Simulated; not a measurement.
# Ba2Zn2F8, a composed functional: a self-consistent calculation at fixed positions

Program: an electronic-structure code (development build), plane waves with its own PAW datasets. The cell is a known structure type with other elements put in, at an estimated volume, with no exact symmetry. It was generated, and needn't be a real material.

## Input

Lengths are in Å, energies in eV and positions fractional. Keys for the starting density, mixing and convergence are left out.

```yaml
crystal:
  lattice:
    - [4.23118572, 0.00539295, 0.06309544]
    - [2.10624544, -7.35257343, -0.15551978]
    - [-0.0878791, -0.15032292, -5.99061589]
  atoms:
    - { symbol: Ba, position: [0.840646, 0.314079, 0.548666] }
    - { symbol: Ba, position: [0.167378, 0.73096, 0.058593] }
    - { symbol: Zn, position: [0.38842, 0.198273, 0.022196] }
    - { symbol: Zn, position: [0.570144, 0.817518, 0.479642] }
    - { symbol: F, position: [0.296183, 0.374317, 0.792057] }
    - { symbol: F, position: [0.70222, 0.591447, 0.301048] }
    - { symbol: F, position: [0.350442, 0.323896, 0.266882] }
    - { symbol: F, position: [0.687734, 0.66577, 0.754501] }
    - { symbol: F, position: [0.431162, 0.056289, 0.660393] }
    - { symbol: F, position: [0.506082, 0.925303, 0.200524] }
    - { symbol: F, position: [0.889782, 0.168994, 0.961717] }
    - { symbol: F, position: [0.114171, 0.828878, 0.53045] }
kpoints:
  mp_grid: { grid: [5, 3, 3], shift: [0.0, 0.0, 0.5] }
magnetization:
  spin_polarized: false
scf:
  occupations: { method: cold, width: 0.1155 }
  lower_state_search: "off"
hamiltonian:
  pseudopotentials: { kind: paw }
  xc:
    exchange: { pbe: { weight: 1.0, kappa: 0.913, mu: 0.2419 } }
    correlation: lda
basis:
  ecutwfc: 420
```

## Result

- Free energy: -25379.7989 eV per cell, -2114.9832 eV per atom (its zero depends on the PAW datasets)
- Energy extrapolated to zero smearing: -25379.7989 eV per cell
- Valence electrons: 100
- k-points at the start of the run: 23
- Spin: not polarised

Electrons near each atom are the smooth valence density's integral over a sphere (radii in Å: Ba 1.40, Zn 1.40, F 0.96). The spheres may overlap, only waves up to 11 Å⁻¹ are summed, and the values aren't ionic charges.

| Atom | Electrons |
|---|---|
| Ba 1 | 7.41 |
| Ba 2 | 7.33 |
| Zn 3 | 11.90 |
| Zn 4 | 11.98 |
| F 5 | 6.79 |
| F 6 | 6.77 |
| F 7 | 6.79 |
| F 8 | 6.74 |
| F 9 | 6.72 |
| F 10 | 6.80 |
| F 11 | 6.73 |
| F 12 | 6.73 |

Long-wave Fourier components of the smooth valence density, as its integral over the cell times exp(-iG·r), in electrons:

| h k l | d, Å | Re | Im |
|---|---|---|---|
| 0 1 0 | 7.348 | 5.97 | -0.43 |
| 0 0 1 | 5.983 | -2.79 | -0.74 |
| 0 1 1 | 4.759 | 5.05 | -17.9 |
| 0 1 -1 | 4.529 | -5.06 | -18.0 |
| 1 0 0 | 4.066 | -22.5 | -3.94 |
| 1 1 0 | 4.063 | -19.7 | -5.64 |
| 0 2 0 | 3.674 | -23.7 | 4.55 |
| 1 0 -1 | 3.431 | 2.54 | -16.3 |
| 1 1 -1 | 3.384 | 1.90 | 12.0 |
| 1 1 1 | 3.339 | 0.92 | 15.4 |
| 1 0 1 | 3.299 | 2.64 | -3.62 |
| 1 -1 0 | 3.204 | 5.33 | -4.26 |
| 0 2 1 | 3.204 | 2.18 | -18.9 |
| 1 2 0 | 3.199 | 11.6 | 0.84 |

This state isn't known to be the ground state.
